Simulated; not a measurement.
# BaAs2Pb2, r2SCAN: a self-consistent calculation at fixed positions

Program: an electronic-structure code (development build), plane waves with its own PAW datasets. The cell is a known structure type with other elements put in, at an estimated volume. It was generated, and needn't be a real material.

## Input

Lengths are in Å, energies in eV and positions fractional. Keys for the starting density, mixing and convergence are left out.

```yaml
crystal:
  lattice:
    - [0.0, 4.515968, 0.0]
    - [4.515968, 0.0, 0.0]
    - [2.257984, 2.257984, -7.305307]
  atoms:
    - { symbol: Ba, position: [0.0, 0.0, 0.0] }
    - { symbol: As, position: [0.357, 0.357, 0.286] }
    - { symbol: As, position: [0.643, 0.643, 0.714] }
    - { symbol: Pb, position: [0.75, 0.25, 0.5] }
    - { symbol: Pb, position: [0.25, 0.75, 0.5] }
kpoints:
  mp_grid: { grid: [4, 4, 3], shift: [0.5, 0.5, 0.5] }
magnetization:
  spin_polarized: false
scf:
  occupations: { method: gaussian, width: 0.0133 }
  lower_state_search: "off"
hamiltonian:
  pseudopotentials: { kind: paw }
  xc: r2scan
basis:
  ecutwfc: 500
```

## Result

- Free energy: -39535.3723 eV per cell, -7907.0745 eV per atom (its zero depends on the PAW datasets)
- Energy extrapolated to zero smearing: -39535.3723 eV per cell
- Valence electrons: 68
- k-points at the start of the run: 16
- Spin: not polarised

Electrons near each atom are the smooth valence density's integral over a sphere (radii in Å: Ba 1.40, As 1.40, Pb 1.40). The spheres may overlap, only waves up to 11 Å⁻¹ are summed, and the values aren't ionic charges.

| Atom | Electrons |
|---|---|
| Ba 1 | 7.29 |
| As 2 | 14.17 |
| As 3 | 14.17 |
| Pb 4 | 12.23 |
| Pb 5 | 12.23 |

Long-wave Fourier components of the smooth valence density, as its integral over the cell times exp(-iG·r), in electrons:

| h k l | d, Å | Re | Im |
|---|---|---|---|
| 0 0 1 | 7.305 | -23.0 | 0.00 |
| 0 1 0 | 4.315 | -9.77 | 0.00 |
| 0 1 1 | 4.315 | -9.77 | 0.00 |
| 1 0 0 | 4.315 | -9.77 | 0.00 |
| 1 0 1 | 4.315 | -9.77 | 0.00 |
| 0 0 2 | 3.653 | 1.91 | 0.00 |
| 0 1 2 | 3.311 | 23.4 | 0.00 |
| 0 1 -1 | 3.311 | 23.4 | 0.00 |
| 1 0 2 | 3.311 | 23.4 | 0.00 |
| 1 0 -1 | 3.311 | 23.4 | 0.00 |
| 1 1 1 | 3.193 | 8.83 | 0.00 |
| 1 -1 0 | 3.193 | 8.81 | 0.00 |
| 1 1 0 | 2.926 | 13.5 | 0.00 |
| 1 1 2 | 2.926 | 13.5 | 0.00 |

This state isn't known to be the ground state.
